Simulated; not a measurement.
# La2Se2, PBE: a self-consistent calculation at fixed positions

Program: an electronic-structure code (development build), plane waves with its own PAW datasets. The cell is a known structure type with other elements put in, then strained and with its atoms displaced. It was generated, and needn't be a real material.

## Input

Lengths are in Å, energies in eV and positions fractional. Keys for the starting density, mixing and convergence are left out.

```yaml
crystal:
  lattice:
    - [4.095483, -0.044926, 0.050197]
    - [-2.086648, 3.538519, 0.08214]
    - [-1.94816, 1.472125, 8.984964]
  atoms:
    - { symbol: La, position: [0.215996, 0.756961, 0.690166] }
    - { symbol: La, position: [0.747457, 0.191, 0.331282] }
    - { symbol: Se, position: [0.361878, 0.656741, 0.133924] }
    - { symbol: Se, position: [0.666938, 0.397436, 0.847134] }
kpoints:
  mp_grid: { grid: [5, 5, 2], shift: [0.0, 0.0, 0.5] }
magnetization:
  spin_polarized: false
scf:
  occupations: { method: fermi_dirac }
  lower_state_search: "off"
hamiltonian:
  pseudopotentials: { kind: paw }
  xc: pbe
basis:
  ecutwfc: 420
```

## Result

- Free energy: -23441.8736 eV per cell, -5860.4684 eV per atom (its zero depends on the PAW datasets)
- Energy extrapolated to zero smearing: -23441.8052 eV per cell
- Valence electrons: 54
- k-points at the start of the run: 25
- Spin: not polarised

Electrons near each atom are the smooth valence density's integral over a sphere (radii in Å: La 1.40, Se 1.40). The spheres may overlap, only waves up to 11 Å⁻¹ are summed, and the values aren't ionic charges.

| Atom | Electrons |
|---|---|
| La 1 | 8.40 |
| La 2 | 8.21 |
| Se 3 | 15.02 |
| Se 4 | 15.24 |

Long-wave Fourier components of the smooth valence density, as its integral over the cell times exp(-iG·r), in electrons:

| h k l | d, Å | Re | Im |
|---|---|---|---|
| 0 0 1 | 8.960 | 10.8 | 1.67 |
| 0 0 2 | 4.480 | -14.4 | 0.32 |
| 1 -1 -1 | 3.546 | -20.3 | -0.35 |
| 1 0 0 | 3.496 | -12.8 | 1.32 |
| 0 1 0 | 3.454 | -14.3 | 3.14 |
| 0 1 1 | 3.449 | -6.00 | -1.36 |
| 1 -1 0 | 3.445 | -14.0 | 0.04 |
| 1 0 -1 | 3.345 | -2.00 | -2.60 |
| 1 0 1 | 3.175 | -15.0 | 1.11 |
| 1 -1 -2 | 3.166 | -13.0 | 1.43 |
| 0 1 -1 | 3.035 | -14.8 | 6.52 |
| 0 1 2 | 3.026 | 24.2 | -0.93 |
| 0 0 3 | 2.986 | -12.0 | -5.11 |
| 1 -1 1 | 2.963 | 19.3 | 1.31 |

This state isn't known to be the ground state.
